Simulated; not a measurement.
# S4As4Ni4, r2SCAN: a self-consistent calculation at fixed positions

Program: an electronic-structure code (development build), plane waves with its own PAW datasets. The cell is strained, with displaced atoms. It was generated, and needn't be a real material.

## Input

Lengths are in Å, energies in eV and positions fractional. Keys for the starting density, mixing and convergence are left out.

```yaml
crystal:
  lattice:
    - [5.597153, 0.045187, 0.024866]
    - [0.045187, 5.644564, -0.037382]
    - [0.024866, -0.037382, 5.674171]
  atoms:
    - { symbol: S, position: [0.604402, 0.657679, 0.643854] }
    - { symbol: S, position: [0.854801, 0.37005, 0.120819] }
    - { symbol: S, position: [0.147285, 0.839601, 0.361134] }
    - { symbol: S, position: [0.358017, 0.149191, 0.869892] }
    - { symbol: As, position: [0.403392, 0.404543, 0.397458] }
    - { symbol: As, position: [0.104033, 0.602655, 0.92589] }
    - { symbol: As, position: [0.905407, 0.105837, 0.579998] }
    - { symbol: As, position: [0.588827, 0.918201, 0.062883] }
    - { symbol: Ni, position: [0.994295, 0.982386, 0.974554] }
    - { symbol: Ni, position: [0.512814, 0.002968, 0.497457] }
    - { symbol: Ni, position: [0.477369, 0.485228, 0.00209] }
    - { symbol: Ni, position: [0.003202, 0.508549, 0.496525] }
kpoints:
  mp_grid: { grid: [3, 3, 3], shift: [0.0, 0.0, 0.0] }
magnetization:
  spin_polarized: false
scf:
  occupations: { method: methfessel_paxton, width: 0.0682 }
  lower_state_search: "off"
hamiltonian:
  pseudopotentials: { kind: paw }
  xc: r2scan
basis:
  ecutwfc: 500
```

## Result

- Free energy: -46464.9308 eV per cell, -3872.0776 eV per atom (its zero depends on the PAW datasets)
- Energy extrapolated to zero smearing: -46464.9299 eV per cell
- Valence electrons: 156
- k-points at the start of the run: 14
- Spin: not polarised

Electrons near each atom are the smooth valence density's integral over a sphere (radii in Å: S 1.32, As 1.40, Ni 1.38). The spheres may overlap, only waves up to 11 Å⁻¹ are summed, and the values aren't ionic charges.

| Atom | Electrons |
|---|---|
| S 1 | 5.53 |
| S 2 | 5.52 |
| S 3 | 5.50 |
| S 4 | 5.69 |
| As 5 | 14.19 |
| As 6 | 14.38 |
| As 7 | 14.13 |
| As 8 | 14.27 |
| Ni 9 | 17.99 |
| Ni 10 | 18.01 |
| Ni 11 | 18.25 |
| Ni 12 | 17.90 |

Long-wave Fourier components of the smooth valence density, as the integral over the cell of the density times exp(-iG·r), in electrons:

| h k l | d, Å | Re | Im |
|---|---|---|---|
| 0 0 1 | 5.674 | 2.31 | 1.37 |
| 0 1 0 | 5.644 | -0.08 | 0.42 |
| 1 0 0 | 5.596 | -1.35 | -2.72 |
| 0 1 -1 | 4.028 | 1.53 | 9.93 |
| 1 1 0 | 4.006 | 0.82 | 23.4 |
| 1 0 1 | 4.002 | -2.92 | 10.8 |
| 0 1 1 | 3.975 | -1.34 | 20.0 |
| 1 0 -1 | 3.966 | 0.29 | -16.6 |
| 1 -1 0 | 3.942 | -2.56 | 15.4 |
| 1 1 -1 | 3.277 | 26.0 | 1.50 |
| 1 1 1 | 3.268 | 30.0 | 8.14 |
| 1 -1 1 | 3.261 | 26.4 | -1.43 |
| 1 -1 -1 | 3.214 | 30.3 | -2.45 |
| 0 0 2 | 2.837 | 71.7 | 6.84 |

This state isn't known to be the ground state. Spin polarisation was switched off, and a magnetic state may lie much lower.
